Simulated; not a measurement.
# LiCs2Se6Ga, a composed functional: a self-consistent calculation at fixed positions

Program: an electronic-structure code (development build), plane waves with its own PAW datasets. The cell is a known structure type with other elements put in, at an estimated volume. It was generated, and needn't be a real material.

## Input

Lengths are in Å, energies in eV and positions fractional. Keys for the starting density, mixing and convergence are left out.

```yaml
crystal:
  lattice:
    - [3.600816, 6.236793, 0.0]
    - [-3.600816, 6.236793, 0.0]
    - [0.0, 0.0, 5.861338]
  atoms:
    - { symbol: Li, position: [0.0, 0.0, 0.5] }
    - { symbol: Cs, position: [0.3333, 0.3333, 0.2699] }
    - { symbol: Cs, position: [0.6666, 0.6667, 0.7301] }
    - { symbol: Se, position: [0.1388, 0.1392, 0.7618] }
    - { symbol: Se, position: [0.722, 0.1388, 0.7618] }
    - { symbol: Se, position: [0.1392, 0.722, 0.7618] }
    - { symbol: Se, position: [0.278, 0.8608, 0.2382] }
    - { symbol: Se, position: [0.8608, 0.8612, 0.2382] }
    - { symbol: Se, position: [0.8612, 0.278, 0.2382] }
    - { symbol: Ga, position: [0.0, 0.0, 0.0] }
kpoints:
  mp_grid: { grid: [2, 2, 2], shift: [0, 0, 0] }
magnetization:
  spin_polarized: false
scf:
  occupations: { method: fermi_dirac }
hamiltonian:
  pseudopotentials: { kind: paw }
  xc: { exchange: pbe, correlation: pbe, exx: { coeff: 0.372 } }
basis:
  ecutwfc: 420
```

## Result

The hybrid ran on the mesh above. Its free energy and density were then corrected to a 3×3×3 mesh, by adding the change that a PBE run showed between the two meshes.

- Free energy: -48166.4700 eV per cell, -4816.6470 eV per atom (its zero depends on the PAW datasets)
- Valence electrons: 130
- k-points at the start of the run: 6
- Spin: not polarised

Electrons near each atom are the smooth valence density's integral over a sphere (radii in Å: Li 1.40, Cs 1.40, Se 1.40, Ga 1.40). The spheres may overlap, only waves up to 11 Å⁻¹ are summed, and the values aren't ionic charges.

| Atom | Electrons |
|---|---|
| Li 1 | 3.93 |
| Cs 2 | 6.73 |
| Cs 3 | 6.73 |
| Se 4 | 15.03 |
| Se 5 | 15.03 |
| Se 6 | 15.04 |
| Se 7 | 15.03 |
| Se 8 | 15.03 |
| Se 9 | 15.04 |
| Ga 10 | 13.50 |

Long-wave Fourier components of the smooth valence density, as its integral over the cell times exp(-iG·r), in electrons:

| h k l | d, Å | Re | Im |
|---|---|---|---|
| 0 1 0 | 6.237 | 39.7 | 0.00 |
| 1 1 0 | 6.237 | 39.7 | 0.00 |
| 1 0 0 | 6.237 | 39.7 | 0.00 |
| 0 0 1 | 5.861 | 13.7 | 0.00 |
| 0 1 1 | 4.271 | 16.6 | 0.00 |
| 0 1 -1 | 4.271 | 5.42 | 0.00 |
| 1 0 1 | 4.271 | 16.6 | 0.00 |
| 1 0 -1 | 4.271 | 5.41 | 0.00 |
| 1 1 1 | 4.271 | 5.41 | 0.00 |
| 1 1 -1 | 4.271 | 16.6 | 0.00 |
| 1 2 0 | 3.601 | 2.32 | 0.12 |
| 1 -1 0 | 3.601 | 2.32 | 0.12 |
| 2 1 0 | 3.601 | 2.32 | -0.11 |
| 0 2 0 | 3.118 | -20.8 | 0.00 |

This state isn't known to be the ground state.
